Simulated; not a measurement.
# Rb2Se, PBE: a self-consistent calculation at fixed positions

Program: an electronic-structure code (development build), plane waves with its own PAW datasets. The cell is a known structure type with other elements put in, at an estimated volume. It was generated, and needn't be a real material.

## Input

Lengths are in Å, energies in eV and positions fractional. Keys for the starting density, mixing and convergence are left out.

```yaml
crystal:
  lattice:
    - [0.0, 3.946421, 3.946421]
    - [3.946421, 0.0, 3.946421]
    - [3.946421, 3.946421, 0.0]
  atoms:
    - { symbol: Rb, position: [0.25, 0.25, 0.25] }
    - { symbol: Rb, position: [0.75, 0.75, 0.75] }
    - { symbol: Se, position: [0.0, 0.0, 0.0] }
kpoints:
  mp_grid: { grid: [4, 4, 4], shift: [0.0, 0.0, 0.0] }
magnetization:
  spin_polarized: false
scf:
  occupations: { method: fermi_dirac }
  lower_state_search: "off"
hamiltonian:
  pseudopotentials: { kind: paw }
  xc: pbe
basis:
  ecutwfc: 420
```

## Result

- Free energy: -12006.9255 eV per cell, -4002.3085 eV per atom (its zero depends on the PAW datasets)
- Energy extrapolated to zero smearing: -12006.9254 eV per cell
- Valence electrons: 34
- k-points at the start of the run: 8
- Spin: not polarised

Electrons near each atom are the smooth valence density's integral over a sphere (radii in Å: Rb 1.40, Se 1.40). The spheres may overlap, only waves up to 11 Å⁻¹ are summed, and the values aren't ionic charges.

| Atom | Electrons |
|---|---|
| Rb 1 | 7.47 |
| Rb 2 | 7.47 |
| Se 3 | 14.99 |

Long-wave Fourier components of the smooth valence density, as its integral over the cell times exp(-iG·r), in electrons:

| h k l | d, Å | Re | Im |
|---|---|---|---|
| 0 0 1 | 4.557 | 13.7 | 0.00 |
| 0 1 0 | 4.557 | 13.7 | 0.00 |
| 1 0 0 | 4.557 | 13.7 | 0.00 |
| 1 1 1 | 4.557 | 13.7 | 0.00 |
| 0 1 1 | 3.946 | 1.73 | 0.00 |
| 1 0 1 | 3.946 | 1.73 | 0.00 |
| 1 1 0 | 3.946 | 1.73 | 0.00 |
| 0 1 -1 | 2.791 | 17.9 | 0.00 |
| 1 0 -1 | 2.791 | 17.9 | 0.00 |
| 1 1 2 | 2.791 | 17.9 | 0.00 |
| 1 2 1 | 2.791 | 17.9 | 0.00 |
| 1 -1 0 | 2.791 | 17.9 | 0.00 |
| 2 1 1 | 2.791 | 17.9 | 0.00 |
| 0 1 2 | 2.380 | 9.03 | 0.00 |

This state isn't known to be the ground state.
